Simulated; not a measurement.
# Ca4H8, a composed functional: a self-consistent calculation at fixed positions

Program: an electronic-structure code (development build), plane waves with its own PAW datasets. The cell is strained, with displaced atoms. It was generated, and needn't be a real material.

## Input

Lengths are in Å, energies in eV and positions fractional. Keys for the starting density, mixing and convergence are left out.

```yaml
crystal:
  lattice:
    - [5.828591, -0.008321, 0.024994]
    - [-0.004994, 3.726264, 0.020181]
    - [0.028376, 0.038175, 6.947089]
  atoms:
    - { symbol: Ca, position: [0.283767, 0.236206, 0.881115] }
    - { symbol: Ca, position: [0.243037, 0.743068, 0.37569] }
    - { symbol: Ca, position: [0.707001, 0.215407, 0.56298] }
    - { symbol: Ca, position: [0.740466, 0.765264, 0.079608] }
    - { symbol: H, position: [0.607144, 0.246852, 0.984672] }
    - { symbol: H, position: [0.862371, 0.804947, 0.451214] }
    - { symbol: H, position: [0.146655, 0.224263, 0.517716] }
    - { symbol: H, position: [0.347068, 0.774117, 0.004249] }
    - { symbol: H, position: [0.969251, 0.180953, 0.193307] }
    - { symbol: H, position: [0.498138, 0.709092, 0.632174] }
    - { symbol: H, position: [0.429983, 0.228369, 0.306451] }
    - { symbol: H, position: [0.032083, 0.72663, 0.821628] }
kpoints:
  mp_grid: { grid: [3, 5, 3], shift: [0.5, 0.5, 0.0] }
magnetization:
  spin_polarized: false
scf:
  occupations: { method: gaussian, width: 0.0102 }
  lower_state_search: "off"
hamiltonian:
  pseudopotentials: { kind: paw }
  xc: { exchange: pbe, correlation: lyp }
basis:
  ecutwfc: 420
```

## Result

- Free energy: -7403.4162 eV per cell, -616.9514 eV per atom (its zero depends on the PAW datasets)
- Energy extrapolated to zero smearing: -7403.4162 eV per cell
- Valence electrons: 48
- k-points at the start of the run: 23
- Spin: not polarised

Electrons near each atom are the smooth valence density's integral over a sphere (radii in Å: Ca 1.40, H 0.66). The spheres may overlap, only waves up to 11 Å⁻¹ are summed, and the values aren't ionic charges.

| Atom | Electrons |
|---|---|
| Ca 1 | 8.54 |
| Ca 2 | 8.51 |
| Ca 3 | 8.47 |
| Ca 4 | 8.48 |
| H 5 | 0.72 |
| H 6 | 0.70 |
| H 7 | 0.68 |
| H 8 | 0.71 |
| H 9 | 0.64 |
| H 10 | 0.67 |
| H 11 | 0.67 |
| H 12 | 0.64 |

Long-wave Fourier components of the smooth valence density, as the integral over the cell of the density times exp(-iG·r), in electrons:

| h k l | d, Å | Re | Im |
|---|---|---|---|
| 0 0 1 | 6.947 | -0.38 | -1.40 |
| 1 0 0 | 5.828 | -4.01 | -0.87 |
| 1 0 1 | 4.484 | -0.09 | -2.02 |
| 1 0 -1 | 4.447 | -1.55 | 1.76 |
| 0 1 0 | 3.726 | 3.09 | 0.16 |
| 0 0 2 | 3.473 | 9.98 | 3.11 |
| 0 1 1 | 3.299 | 10.8 | 1.80 |
| 0 1 -1 | 3.269 | -11.1 | 1.97 |
| 1 -1 0 | 3.143 | 0.32 | -1.30 |
| 1 1 0 | 3.135 | -0.23 | 4.45 |
| 1 0 2 | 2.995 | 17.5 | 7.30 |
| 1 0 -2 | 2.973 | -21.4 | 5.40 |
| 2 0 0 | 2.914 | -18.3 | -1.06 |
| 1 1 1 | 2.873 | -15.6 | -4.41 |

This state isn't known to be the ground state.
